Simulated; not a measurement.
# EuIn2As2, r2SCAN: a self-consistent calculation at fixed positions

Program: an electronic-structure code (development build), plane waves with its own PAW datasets. The cell is a slab in vacuum. It was generated, and needn't be a real material.

## Input

Lengths are in Å, energies in eV and positions fractional. Keys for the starting density, mixing and convergence are left out.

```yaml
crystal:
  lattice:
    - [4.203823, 0.0, 0.0]
    - [1.795876, 3.589121, 0.0]
    - [0.0, 0.0, 23.76336892]
  atoms:
    - { symbol: Eu, position: [0.25063, 0.30174, 0.64230661] }
    - { symbol: In, position: [0.560213, 0.59336, 0.50099968] }
    - { symbol: In, position: [0.215801, 0.234291, 0.40688848] }
    - { symbol: As, position: [0.87921, 0.964581, 0.57798558] }
    - { symbol: As, position: [0.847029, 0.88346, 0.35769339] }
kpoints:
  mp_grid: { grid: [5, 5, 1], shift: [0.5, 0.0, 0.0] }
magnetization:
  spin_polarized: true
scf:
  occupations: { method: fermi_dirac }
hamiltonian:
  pseudopotentials: { kind: paw }
  xc: r2scan
efield:
  axis: 3
  dipole_correction: true
  amplitude: 0.128
basis:
  ecutwfc: 500
```

## Result

- Free energy: -29733.8270 eV per cell, -5946.7654 eV per atom (its zero depends on the PAW datasets)
- Energy extrapolated to zero smearing: -29733.7755 eV per cell
- Valence electrons: 73
- k-points at the start of the run: 13
- Spin: collinear
- Total spin moment of the cell: about 7.1 μB

Electrons near each atom are the smooth valence density's integral over a sphere (radii in Å: Eu 1.40, In 1.40, As 1.40). The spheres may overlap, only waves up to 11 Å⁻¹ are summed, and the values aren't ionic charges. The spin moments are the program's own, from other spheres that don't overlap.

| Atom | Electrons | Spin moment, μB |
|---|---|---|
| Eu 1 | 14.86 | 6.77 |
| In 2 | 11.29 | -0.01 |
| In 3 | 11.43 | 0.00 |
| As 4 | 14.17 | -0.07 |
| As 5 | 13.91 | -0.01 |

Long-wave Fourier components of the smooth valence density, as its integral over the cell times exp(-iG·r), in electrons:

| h k l | d, Å | Re | Im |
|---|---|---|---|
| 0 0 1 | 23.763 | -56.6 | 1.41 |
| 0 0 2 | 11.882 | 18.8 | -2.44 |
| 0 0 3 | 7.921 | 15.2 | 3.36 |
| 0 0 4 | 5.941 | -26.9 | -4.53 |
| 0 0 5 | 4.753 | 15.9 | 5.60 |
| 0 0 6 | 3.961 | 3.21 | -5.64 |
| 1 0 0 | 3.760 | 8.52 | 0.48 |
| 1 0 1 | 3.713 | 2.84 | -3.99 |
| 1 0 -1 | 3.713 | -12.3 | 0.48 |
| 0 1 0 | 3.589 | 9.45 | -4.37 |
| 1 0 2 | 3.584 | -9.71 | 5.85 |
| 1 0 -2 | 3.584 | 1.39 | 3.38 |
| 0 1 1 | 3.549 | 1.86 | -2.45 |
| 0 1 -1 | 3.549 | -14.3 | 6.58 |

This state isn't known to be the ground state.
